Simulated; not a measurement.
# Bi2Pd4, PBE: a self-consistent calculation at fixed positions

Program: an electronic-structure code (development build), plane waves with its own PAW datasets. The cell is a known structure type with other elements put in, then strained and with its atoms displaced. It was generated, and needn't be a real material.

## Input

Lengths are in Å, energies in eV and positions fractional. Keys for the starting density, mixing and convergence are left out.

```yaml
crystal:
  lattice:
    - [-0.02612, 3.746132, 3.704588]
    - [3.708551, -0.044381, 3.72285]
    - [3.688579, 3.744421, -0.024409]
  atoms:
    - { symbol: Bi, position: [0.972634, 0.015955, 0.991792] }
    - { symbol: Bi, position: [0.222421, 0.308121, 0.220932] }
    - { symbol: Pd, position: [0.713745, 0.632207, 0.550985] }
    - { symbol: Pd, position: [0.137393, 0.633873, 0.603437] }
    - { symbol: Pd, position: [0.630269, 0.693096, 0.079588] }
    - { symbol: Pd, position: [0.629012, 0.087769, 0.646023] }
kpoints:
  mp_grid: { grid: [4, 4, 4], shift: [0.0, 0.0, 0.5] }
magnetization:
  spin_polarized: false
scf:
  occupations: { method: fermi_dirac }
  lower_state_search: "off"
hamiltonian:
  pseudopotentials: { kind: paw }
  xc: pbe
basis:
  ecutwfc: 420
```

## Result

- Free energy: -52682.2289 eV per cell, -8780.3715 eV per atom (its zero depends on the PAW datasets)
- Energy extrapolated to zero smearing: -52682.1448 eV per cell
- Valence electrons: 102
- k-points at the start of the run: 32
- Spin: not polarised

Electrons near each atom are the smooth valence density's integral over a sphere (radii in Å: Bi 1.40, Pd 1.40). The spheres may overlap, only waves up to 11 Å⁻¹ are summed, and the values aren't ionic charges.

| Atom | Electrons |
|---|---|
| Bi 1 | 12.89 |
| Bi 2 | 12.87 |
| Pd 3 | 17.71 |
| Pd 4 | 17.57 |
| Pd 5 | 17.73 |
| Pd 6 | 17.72 |

Long-wave Fourier components of the smooth valence density, as its integral over the cell times exp(-iG·r), in electrons:

| h k l | d, Å | Re | Im |
|---|---|---|---|
| 0 1 0 | 4.344 | -5.35 | 16.4 |
| 1 0 0 | 4.316 | -1.38 | 15.5 |
| 0 0 1 | 4.313 | -8.80 | 7.94 |
| 1 1 1 | 4.276 | -9.26 | -8.82 |
| 1 0 1 | 3.767 | -7.16 | -1.44 |
| 1 1 0 | 3.726 | -14.5 | 5.89 |
| 0 1 1 | 3.711 | 7.26 | 2.25 |
| 0 1 -1 | 2.664 | 14.3 | -8.62 |
| 1 -1 0 | 2.660 | 10.6 | 7.12 |
| 2 1 1 | 2.634 | 15.3 | 8.87 |
| 1 0 -1 | 2.632 | 9.07 | -1.58 |
| 1 1 2 | 2.628 | 13.7 | -1.32 |
| 1 2 1 | 2.627 | 11.7 | -10.0 |
| 1 -1 1 | 2.281 | 22.0 | -10.5 |

This state isn't known to be the ground state.
